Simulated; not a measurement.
# S4SnP, Hartree-Fock: a self-consistent calculation at fixed positions

Program: an electronic-structure code (development build), plane waves with its own PAW datasets. The cell is a known structure type with other elements put in, then strained and with its atoms displaced. It was generated, and needn't be a real material.

## Input

Lengths are in Å, energies in eV and positions fractional. Keys for the starting density, mixing and convergence are left out.

```yaml
crystal:
  lattice:
    - [-0.055843, 5.699079, -0.01717]
    - [5.698291, -0.055843, -0.058383]
    - [2.868248, 2.835447, -4.610014]
  atoms:
    - { symbol: S, position: [0.367804, 0.414688, 0.765334] }
    - { symbol: S, position: [0.575864, 0.120008, 0.263985] }
    - { symbol: S, position: [0.890901, 0.824704, 0.75692] }
    - { symbol: S, position: [0.176617, 0.62265, 0.254328] }
    - { symbol: Sn, position: [0.009786, 0.974069, 0.013981] }
    - { symbol: P, position: [0.256287, 0.735802, 0.491848] }
kpoints:
  mp_grid: { grid: [2, 2, 2], shift: [0, 0, 0] }
magnetization:
  spin_polarized: false
scf:
  occupations: { method: gaussian, width: 0.1523 }
hamiltonian:
  pseudopotentials: { kind: paw }
  xc: hf
basis:
  ecutwfc: 420
```

## Result

The hybrid ran on the mesh above. Its free energy and density were then corrected to a 4×4×4 mesh, by adding the change that a PBE run showed between the two meshes.

- Free energy: -10257.8330 eV per cell, -1709.6388 eV per atom (its zero depends on the PAW datasets)
- Valence electrons: 43
- k-points at the start of the run: 8
- Spin: not polarised

Electrons near each atom are the smooth valence density's integral over a sphere (radii in Å: S 1.32, Sn 1.40, P 1.39). The spheres may overlap, only waves up to 11 Å⁻¹ are summed, and the values aren't ionic charges.

| Atom | Electrons |
|---|---|
| S 1 | 5.37 |
| S 2 | 5.34 |
| S 3 | 5.36 |
| S 4 | 5.52 |
| Sn 5 | 12.22 |
| P 6 | 5.02 |

Long-wave Fourier components of the smooth valence density, as its integral over the cell times exp(-iG·r), in electrons:

| h k l | d, Å | Re | Im |
|---|---|---|---|
| 0 1 1 | 4.880 | 9.02 | -3.92 |
| 1 0 1 | 4.850 | 9.30 | 3.62 |
| 1 0 0 | 4.822 | 9.03 | -5.98 |
| 0 1 0 | 4.791 | 8.60 | 6.43 |
| 0 0 1 | 4.571 | 7.53 | -1.16 |
| 1 -1 0 | 4.069 | 7.02 | -2.07 |
| 1 1 1 | 3.990 | 7.25 | 0.10 |
| 1 -1 -1 | 3.055 | 9.93 | -11.4 |
| 1 1 2 | 3.034 | 8.58 | -10.7 |
| 1 -1 1 | 3.024 | 10.5 | 7.45 |
| 1 1 0 | 2.978 | 9.43 | 10.9 |
| 2 0 1 | 2.849 | 0.47 | -0.73 |
| 0 2 1 | 2.848 | 0.17 | 2.22 |
| 0 1 2 | 2.711 | 8.13 | -0.17 |

This state isn't known to be the ground state.
